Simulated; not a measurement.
# Bi4S4Br3I, r2SCAN: a self-consistent calculation at fixed positions

Program: an electronic-structure code (development build), plane waves with its own PAW datasets. The cell is a crystal's, with a point defect. It was generated, and needn't be a real material.

## Input

Lengths are in Å, energies in eV and positions fractional. Keys for the starting density, mixing and convergence are left out.

```yaml
crystal:
  lattice:
    - [8.35492, -0.008865, 0.025857]
    - [-0.010722, 10.120075, -0.028915]
    - [0.012929, -0.011954, 4.184715]
  atoms:
    - { symbol: Bi, position: [0.142053, 0.145779, 0.266784] }
    - { symbol: Bi, position: [0.864945, 0.874364, 0.735147] }
    - { symbol: Bi, position: [0.644839, 0.359957, 0.272495] }
    - { symbol: Bi, position: [0.360868, 0.634138, 0.755396] }
    - { symbol: S, position: [0.801007, 0.038286, 0.255933] }
    - { symbol: S, position: [0.196716, 0.957288, 0.754736] }
    - { symbol: S, position: [0.293588, 0.460735, 0.259007] }
    - { symbol: S, position: [0.700693, 0.531636, 0.750391] }
    - { symbol: Br, position: [0.475328, 0.811018, 0.252402] }
    - { symbol: I, position: [0.511405, 0.179296, 0.744593] }
    - { symbol: Br, position: [0.978283, 0.678291, 0.257194] }
    - { symbol: Br, position: [0.017349, 0.308999, 0.769572] }
kpoints:
  mp_grid: { grid: [2, 2, 4], shift: [0.0, 0.0, 0.5] }
magnetization:
  spin_polarized: false
scf:
  occupations: { method: fermi_dirac, width: 0.0106 }
  lower_state_search: "off"
hamiltonian:
  pseudopotentials: { kind: paw }
  xc: r2scan
basis:
  ecutwfc: 500
```

## Result

- Free energy: -69178.9295 eV per cell, -5764.9108 eV per atom (its zero depends on the PAW datasets)
- Energy extrapolated to zero smearing: -69178.9295 eV per cell
- Valence electrons: 122
- k-points at the start of the run: 8
- Spin: not polarised

Electrons near each atom are the smooth valence density's integral over a sphere (radii in Å: Bi 1.40, S 1.32, Br 1.40, I 1.40). The spheres may overlap, only waves up to 11 Å⁻¹ are summed, and the values aren't ionic charges.

| Atom | Electrons |
|---|---|
| Bi 1 | 12.51 |
| Bi 2 | 12.55 |
| Bi 3 | 12.59 |
| Bi 4 | 12.51 |
| S 5 | 5.21 |
| S 6 | 5.14 |
| S 7 | 5.16 |
| S 8 | 5.17 |
| Br 9 | 6.08 |
| I 10 | 15.13 |
| Br 11 | 6.05 |
| Br 12 | 6.09 |

Long-wave Fourier components of the smooth valence density, as its integral over the cell times exp(-iG·r), in electrons:

| h k l | d, Å | Re | Im |
|---|---|---|---|
| 0 1 0 | 10.120 | 4.21 | -10.3 |
| 1 0 0 | 8.355 | -8.60 | 0.22 |
| 1 -1 0 | 6.449 | 12.7 | -6.82 |
| 1 1 0 | 6.436 | 14.9 | 8.46 |
| 0 2 0 | 5.060 | -9.82 | -6.84 |
| 1 -2 0 | 4.332 | 28.2 | -5.74 |
| 1 2 0 | 4.324 | -16.9 | 8.80 |
| 0 0 1 | 4.185 | -3.53 | 8.24 |
| 2 0 0 | 4.177 | 4.86 | -0.26 |
| 0 1 -1 | 3.875 | 9.44 | -3.27 |
| 2 -1 0 | 3.864 | 35.7 | 6.29 |
| 0 1 1 | 3.859 | -10.9 | 5.75 |
| 2 1 0 | 3.858 | -27.0 | -5.52 |
| 1 0 1 | 3.751 | -0.10 | -9.31 |

This state isn't known to be the ground state.
